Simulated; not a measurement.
# N6Th3Li6, a composed functional: a self-consistent calculation at fixed positions

Program: an electronic-structure code (development build), plane waves with its own PAW datasets. The cell is strained, with displaced atoms. It was generated, and needn't be a real material.

## Input

Lengths are in Å, energies in eV and positions fractional. Keys for the starting density, mixing and convergence are left out.

```yaml
crystal:
  lattice:
    - [3.180273, 5.438887, -0.139684]
    - [-3.330147, 5.525417, -0.064139]
    - [-0.065497, -0.102025, 5.618323]
  atoms:
    - { symbol: "N", position: [0.339426, 0.664276, 0.286098] }
    - { symbol: "N", position: [0.997819, 0.338141, 0.280104] }
    - { symbol: "N", position: [0.665496, 0.995858, 0.276126] }
    - { symbol: "N", position: [0.679173, 0.322508, 0.727512] }
    - { symbol: "N", position: [0.003647, 0.671625, 0.723272] }
    - { symbol: "N", position: [0.325406, 0.01854, 0.749615] }
    - { symbol: Th, position: [0.007497, 0.992594, 0.981941] }
    - { symbol: Th, position: [0.344073, 0.327991, 0.032973] }
    - { symbol: Th, position: [0.667804, 0.673825, 0.987366] }
    - { symbol: Li, position: [0.34567, 0.680957, 0.629015] }
    - { symbol: Li, position: [0.976325, 0.36471, 0.649234] }
    - { symbol: Li, position: [0.679864, 0.951489, 0.654209] }
    - { symbol: Li, position: [0.634327, 0.322533, 0.359665] }
    - { symbol: Li, position: [0.011836, 0.669636, 0.377301] }
    - { symbol: Li, position: [0.322471, 0.017014, 0.378518] }
kpoints:
  mp_grid: { grid: [3, 3, 3], shift: [0.0, 0.0, 0.5] }
magnetization:
  spin_polarized: false
scf:
  occupations: { method: cold, width: 0.0126 }
  lower_state_search: "off"
hamiltonian:
  pseudopotentials: { kind: paw }
  xc: { exchange: r2scan, correlation: pbe }
basis:
  ecutwfc: 500
```

## Result

- Free energy: -43280.5083 eV per cell, -2885.3672 eV per atom (its zero depends on the PAW datasets)
- Energy extrapolated to zero smearing: -43280.5083 eV per cell
- Valence electrons: 84
- k-points at the start of the run: 14
- Spin: not polarised

Electrons near each atom are the smooth valence density's integral over a sphere (radii in Å: N 1.02, Th 1.40, Li 1.40). The spheres may overlap, only waves up to 11 Å⁻¹ are summed, and the values aren't ionic charges.

| Atom | Electrons |
|---|---|
| N 1 | 4.78 |
| N 2 | 4.72 |
| N 3 | 4.79 |
| N 4 | 4.74 |
| N 5 | 4.82 |
| N 6 | 4.82 |
| Th 7 | 8.53 |
| Th 8 | 8.55 |
| Th 9 | 8.53 |
| Li 10 | 3.37 |
| Li 11 | 3.37 |
| Li 12 | 3.43 |
| Li 13 | 3.42 |
| Li 14 | 3.42 |
| Li 15 | 3.24 |

Long-wave Fourier components of the smooth valence density, as its integral over the cell times exp(-iG·r), in electrons:

| h k l | d, Å | Re | Im |
|---|---|---|---|
| 0 1 0 | 5.664 | 0.59 | 0.74 |
| 0 0 1 | 5.614 | 10.6 | 0.48 |
| 1 0 0 | 5.528 | -0.32 | 0.05 |
| 1 1 0 | 5.478 | -0.90 | 0.59 |
| 1 0 -1 | 4.019 | 1.48 | -1.97 |
| 1 1 -1 | 3.996 | -2.49 | -0.78 |
| 0 1 1 | 3.991 | -0.46 | 0.88 |
| 0 1 -1 | 3.984 | 3.21 | -2.02 |
| 1 0 1 | 3.864 | -2.45 | 2.22 |
| 1 1 1 | 3.850 | 1.79 | -0.02 |
| 1 -1 0 | 3.254 | -3.20 | -1.06 |
| 1 2 0 | 3.223 | -4.43 | -0.07 |
| 2 1 0 | 3.148 | -4.22 | -0.94 |
| 1 -1 -1 | 2.845 | 4.61 | -0.36 |

This state isn't known to be the ground state.
